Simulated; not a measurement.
# Pr4Sn2Zn10, PBE: a self-consistent calculation at fixed positions

Program: an electronic-structure code (development build), plane waves with its own PAW datasets. The cell matches entry 4335664 of the Crystallography Open Database, at 1.016 times its volume per atom.

## Input

Lengths are in Å, energies in eV and positions fractional. Keys for the starting density, mixing and convergence are left out.

```yaml
crystal:
  lattice:
    - [4.498823, 0.0, 0.0]
    - [2.249412, -8.324974, 0.0]
    - [0.0, 0.0, -9.121788]
  atoms:
    - { symbol: Pr, position: [0.79501, 0.40998, 0.75] }
    - { symbol: Pr, position: [0.20499, 0.59002, 0.25] }
    - { symbol: Pr, position: [0.0, 0.0, 0.0] }
    - { symbol: Pr, position: [0.0, 0.0, 0.5] }
    - { symbol: Sn, position: [0.44456, 0.11088, 0.75] }
    - { symbol: Sn, position: [0.55544, 0.88912, 0.25] }
    - { symbol: Zn, position: [0.18568, 0.62864, 0.89143] }
    - { symbol: Zn, position: [0.81432, 0.37136, 0.39143] }
    - { symbol: Zn, position: [0.81432, 0.37136, 0.10857] }
    - { symbol: Zn, position: [0.18568, 0.62864, 0.60857] }
    - { symbol: Zn, position: [0.34375, 0.3125, 0.98334] }
    - { symbol: Zn, position: [0.65625, 0.6875, 0.48334] }
    - { symbol: Zn, position: [0.65625, 0.6875, 0.01666] }
    - { symbol: Zn, position: [0.34375, 0.3125, 0.51666] }
    - { symbol: Zn, position: [0.6043, 0.7914, 0.75] }
    - { symbol: Zn, position: [0.3957, 0.2086, 0.25] }
kpoints:
  mp_grid: { grid: [4, 2, 2], shift: [0.0, 0.5, 0.5] }
magnetization:
  spin_polarized: false
scf:
  occupations: { method: fermi_dirac }
  lower_state_search: "off"
hamiltonian:
  pseudopotentials: { kind: paw }
  xc: pbe
basis:
  ecutwfc: 420
```

## Result

- Free energy: -72981.5984 eV per cell, -4561.3499 eV per atom (its zero depends on the PAW datasets)
- Energy extrapolated to zero smearing: -72980.6213 eV per cell
- Valence electrons: 200
- k-points at the start of the run: 4
- Spin: not polarised

Electrons near each atom are the smooth valence density's integral over a sphere (radii in Å: Pr 1.40, Sn 1.40, Zn 1.40). The spheres may overlap, only waves up to 11 Å⁻¹ are summed, and the values aren't ionic charges.

| Atom | Electrons |
|---|---|
| Pr 1 | 10.43 |
| Pr 2 | 10.43 |
| Pr 3 | 10.32 |
| Pr 4 | 10.32 |
| Sn 5 | 12.41 |
| Sn 6 | 12.41 |
| Zn 7 | 11.35 |
| Zn 8 | 11.35 |
| Zn 9 | 11.35 |
| Zn 10 | 11.35 |
| Zn 11 | 11.37 |
| Zn 12 | 11.37 |
| Zn 13 | 11.37 |
| Zn 14 | 11.37 |
| Zn 15 | 11.23 |
| Zn 16 | 11.23 |

Long-wave Fourier components of the smooth valence density, as its integral over the cell times exp(-iG·r), in electrons:

| h k l | d, Å | Re | Im |
|---|---|---|---|
| 0 1 0 | 8.325 | -19.7 | 0.00 |
| 0 1 1 | 6.149 | -10.0 | 0.00 |
| 0 1 -1 | 6.149 | 10.0 | 0.00 |
| 0 0 2 | 4.561 | 5.99 | 0.00 |
| 1 0 0 | 4.343 | -20.7 | 0.00 |
| 1 1 0 | 4.343 | -20.7 | 0.00 |
| 0 2 0 | 4.162 | -20.0 | 0.00 |
| 0 1 2 | 4.000 | -11.8 | 0.00 |
| 0 1 -2 | 4.000 | -11.8 | 0.00 |
| 1 0 1 | 3.921 | 6.08 | 0.00 |
| 1 0 -1 | 3.921 | -6.08 | 0.00 |
| 1 1 1 | 3.921 | -6.08 | 0.00 |
| 1 1 -1 | 3.921 | 6.08 | 0.00 |
| 0 2 1 | 3.787 | 17.6 | 0.00 |

This state isn't known to be the ground state.
